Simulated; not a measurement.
# NiNaAg3, r2SCAN: a self-consistent calculation at fixed positions

Program: an electronic-structure code (development build), plane waves with its own PAW datasets. The cell is a known structure type with other elements put in, at an estimated volume. It was generated, and needn't be a real material.

## Input

Lengths are in Å, energies in eV and positions fractional. Keys for the starting density, mixing and convergence are left out.

```yaml
crystal:
  lattice:
    - [4.21585, 0.0, 0.0]
    - [0.0, 4.21585, 0.0]
    - [0.0, 0.0, 4.21585]
  atoms:
    - { symbol: Ni, position: [0.0, 0.0, 0.0] }
    - { symbol: Na, position: [0.5, 0.5, 0.5] }
    - { symbol: Ag, position: [0.5, 0.0, 0.0] }
    - { symbol: Ag, position: [0.0, 0.5, 0.0] }
    - { symbol: Ag, position: [0.0, 0.0, 0.5] }
kpoints:
  mp_grid: { grid: [4, 4, 4], shift: [0.0, 0.0, 0.0] }
magnetization:
  spin_polarized: false
scf:
  occupations: { method: gaussian, width: 0.0248 }
  lower_state_search: "off"
hamiltonian:
  pseudopotentials: { kind: paw }
  xc: r2scan
basis:
  ecutwfc: 500
```

## Result

- Free energy: -30139.1154 eV per cell, -6027.8231 eV per atom (its zero depends on the PAW datasets)
- Energy extrapolated to zero smearing: -30139.1149 eV per cell
- Valence electrons: 84
- k-points at the start of the run: 10
- Spin: not polarised

Electrons near each atom are the smooth valence density's integral over a sphere (radii in Å: Ni 1.38, Na 1.40, Ag 1.40). The spheres may overlap, only waves up to 11 Å⁻¹ are summed, and the values aren't ionic charges.

| Atom | Electrons |
|---|---|
| Ni 1 | 20.00 |
| Na 2 | 8.46 |
| Ag 3 | 18.67 |
| Ag 4 | 18.67 |
| Ag 5 | 18.67 |

Long-wave Fourier components of the smooth valence density, as its integral over the cell times exp(-iG·r), in electrons:

| h k l | d, Å | Re | Im |
|---|---|---|---|
| 0 0 1 | 4.216 | 23.3 | 0.00 |
| 0 1 0 | 4.216 | 23.3 | 0.00 |
| 1 0 0 | 4.216 | 23.3 | 0.00 |
| 0 1 1 | 2.981 | 7.69 | 0.00 |
| 0 1 -1 | 2.981 | 7.69 | 0.00 |
| 1 0 1 | 2.981 | 7.69 | 0.00 |
| 1 0 -1 | 2.981 | 7.69 | 0.00 |
| 1 1 0 | 2.981 | 7.69 | 0.00 |
| 1 -1 0 | 2.981 | 7.69 | 0.00 |
| 1 1 1 | 2.434 | -25.5 | 0.00 |
| 1 1 -1 | 2.434 | -25.5 | 0.00 |
| 1 -1 1 | 2.434 | -25.5 | 0.00 |
| 1 -1 -1 | 2.434 | -25.5 | 0.00 |
| 0 0 2 | 2.108 | 43.4 | 0.00 |

This state isn't known to be the ground state.
